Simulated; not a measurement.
# H2Co4S8, BLYP +U: a self-consistent calculation at fixed positions

Program: an electronic-structure code (development build), plane waves with its own PAW datasets. The cell is a known structure type with other elements put in, at an estimated volume. It was generated, and needn't be a real material.

## Input

Lengths are in Å, energies in eV and positions fractional. Keys for the starting density, mixing and convergence are left out.

```yaml
crystal:
  lattice:
    - [0.0, 5.19186272, 0.0]
    - [5.19186272, 0.0, 0.0]
    - [5.19186272, 5.19186272, -9.60187666]
  symmetry: { detect: false, time_reversal: true }
  atoms:
    - { symbol: H, position: [0.0, 0.0, 0.0] }
    - { symbol: H, position: [0.0, 0.0, 0.5] }
    - { symbol: Co, position: [0.0, 0.5, 0.0], spin: 3.0 }
    - { symbol: Co, position: [0.0, 0.5, 0.5], spin: 3.0 }
    - { symbol: Co, position: [0.5, 0.0, 0.0], spin: -3.0 }
    - { symbol: Co, position: [0.5, 0.0, 0.5], spin: 3.0 }
    - { symbol: S, position: [0.357, 0.357, 0.3811] }
    - { symbol: S, position: [0.357, 0.357, 0.8811] }
    - { symbol: S, position: [0.643, 0.1192, 0.1189] }
    - { symbol: S, position: [0.643, 0.1192, 0.6189] }
    - { symbol: S, position: [0.8808, 0.8808, 0.3811] }
    - { symbol: S, position: [0.8808, 0.8808, 0.8811] }
    - { symbol: S, position: [0.1192, 0.643, 0.1189] }
    - { symbol: S, position: [0.1192, 0.643, 0.6189] }
kpoints:
  mp_grid: { grid: [4, 4, 2], shift: [0.0, 0.0, 0.5] }
magnetization:
  spin_polarized: true
scf:
  occupations: { method: fermi_dirac }
  lower_state_search: standard
hamiltonian:
  pseudopotentials: { kind: paw }
  xc: blyp
  hubbard:
    projectors: all-electron-ortho-atomic
    sites: [{ species: Co, l: d, u_eff: 2.5 }]
basis:
  ecutwfc: 420
```

## Result

- Free energy: -27813.3763 eV per cell, -1986.6697 eV per atom (its zero depends on the PAW datasets)
- Energy extrapolated to zero smearing: -27813.2000 eV per cell
- Valence electrons: 118
- k-points at the start of the run: 16
- Spin: collinear
- Total spin moment of the cell: about 0.0 μB

Electrons near each atom are the smooth valence density's integral over a sphere (radii in Å: H 0.66, Co 1.39, S 1.32). The spheres may overlap, only waves up to 11 Å⁻¹ are summed, and the values aren't ionic charges. The spin moments are the program's own, from other spheres that don't overlap.

| Atom | Electrons | Spin moment, μB |
|---|---|---|
| H 1 | 0.47 | 0.00 |
| H 2 | 0.47 | 0.00 |
| Co 3 | 17.09 | 1.55 |
| Co 4 | 17.09 | -1.55 |
| Co 5 | 17.09 | -1.55 |
| Co 6 | 17.09 | 1.55 |
| S 7 | 5.32 | 0.00 |
| S 8 | 5.32 | 0.00 |
| S 9 | 5.32 | 0.00 |
| S 10 | 5.32 | 0.00 |
| S 11 | 5.32 | 0.00 |
| S 12 | 5.32 | 0.00 |
| S 13 | 5.32 | 0.00 |
| S 14 | 5.32 | 0.00 |

Long-wave Fourier components of the smooth valence density, as its integral over the cell times exp(-iG·r), in electrons:

| h k l | d, Å | Re | Im |
|---|---|---|---|
| 0 0 2 | 4.801 | 63.6 | 0.00 |
| 0 1 0 | 4.567 | 3.32 | 0.00 |
| 0 1 2 | 4.567 | 3.32 | 0.00 |
| 1 0 0 | 4.567 | 3.32 | 0.00 |
| 1 0 2 | 4.567 | 3.32 | 0.00 |
| 1 1 2 | 3.671 | -53.0 | 0.00 |
| 1 -1 0 | 3.671 | -53.0 | 0.00 |
| 1 1 0 | 2.916 | -48.3 | 19.6 |
| 1 1 4 | 2.916 | -48.3 | -19.6 |
| 1 -1 2 | 2.916 | -48.3 | 19.6 |
| 1 -1 -2 | 2.916 | -48.3 | -19.6 |
| 0 1 4 | 2.724 | 0.13 | 0.00 |
| 0 1 -2 | 2.724 | 0.13 | 0.00 |
| 1 0 4 | 2.724 | 0.13 | 0.00 |

This state isn't known to be the ground state.
